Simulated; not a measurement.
# Cs4Ge2As4, r2SCAN: a self-consistent calculation at fixed positions

Program: an electronic-structure code (development build), plane waves with its own PAW datasets. The cell is a known structure type with other elements put in, then strained and with its atoms displaced. It was generated, and needn't be a real material.

## Input

Lengths are in Å, energies in eV and positions fractional. Keys for the starting density, mixing and convergence are left out.

```yaml
crystal:
  lattice:
    - [-0.006035, 0.041107, 6.61461]
    - [7.021385, -3.682766, 3.278084]
    - [7.017155, 3.663309, -3.290807]
  atoms:
    - { symbol: Cs, position: [0.333063, 0.019145, 0.690002] }
    - { symbol: Cs, position: [0.650675, 0.987598, 0.30825] }
    - { symbol: Cs, position: [0.156645, 0.695699, 0.005843] }
    - { symbol: Cs, position: [0.839143, 0.308974, 0.986731] }
    - { symbol: Ge, position: [0.246676, 0.498178, 0.500264] }
    - { symbol: Ge, position: [0.749053, 0.498122, 0.502631] }
    - { symbol: As, position: [0.327137, 0.77169, 0.431011] }
    - { symbol: As, position: [0.671205, 0.231268, 0.572863] }
    - { symbol: As, position: [0.175072, 0.425543, 0.770797] }
    - { symbol: As, position: [0.819577, 0.582325, 0.222415] }
kpoints:
  mp_grid: { grid: [4, 3, 3], shift: [0.0, 0.0, 0.0] }
magnetization:
  spin_polarized: false
scf:
  occupations: { method: methfessel_paxton, width: 0.1173 }
  lower_state_search: "off"
hamiltonian:
  pseudopotentials: { kind: paw }
  xc: r2scan
basis:
  ecutwfc: 500
```

## Result

- Free energy: -50812.9978 eV per cell, -5081.2998 eV per atom (its zero depends on the PAW datasets)
- Energy extrapolated to zero smearing: -50812.9978 eV per cell
- Valence electrons: 124
- k-points at the start of the run: 19
- Spin: not polarised

Electrons near each atom are the smooth valence density's integral over a sphere (radii in Å: Cs 1.40, Ge 1.40, As 1.40). The spheres may overlap, only waves up to 11 Å⁻¹ are summed, and the values aren't ionic charges.

| Atom | Electrons |
|---|---|
| Cs 1 | 6.72 |
| Cs 2 | 6.72 |
| Cs 3 | 6.72 |
| Cs 4 | 6.72 |
| Ge 5 | 12.96 |
| Ge 6 | 12.95 |
| As 7 | 14.10 |
| As 8 | 14.12 |
| As 9 | 14.13 |
| As 10 | 14.10 |

Long-wave Fourier components of the smooth valence density, as its integral over the cell times exp(-iG·r), in electrons:

| h k l | d, Å | Re | Im |
|---|---|---|---|
| 0 1 1 | 7.019 | 35.9 | -0.14 |
| 0 1 0 | 6.545 | -37.2 | 0.06 |
| 0 0 1 | 6.530 | -37.3 | 0.90 |
| 1 0 -1 | 5.987 | -0.39 | 0.06 |
| 1 1 0 | 5.979 | -0.38 | -0.19 |
| 1 0 0 | 4.958 | -0.64 | -0.10 |
| 1 1 -1 | 4.897 | -0.30 | -0.74 |
| 1 -1 -1 | 4.056 | 25.0 | 0.45 |
| 1 1 1 | 4.044 | -24.9 | 0.62 |
| 1 2 0 | 4.017 | 24.4 | -0.89 |
| 1 0 -2 | 4.016 | -24.9 | -0.09 |
| 0 2 1 | 3.958 | -24.8 | -0.43 |
| 0 1 2 | 3.948 | -24.2 | 1.11 |
| 1 -1 -2 | 3.823 | -1.02 | 0.38 |

This state isn't known to be the ground state.
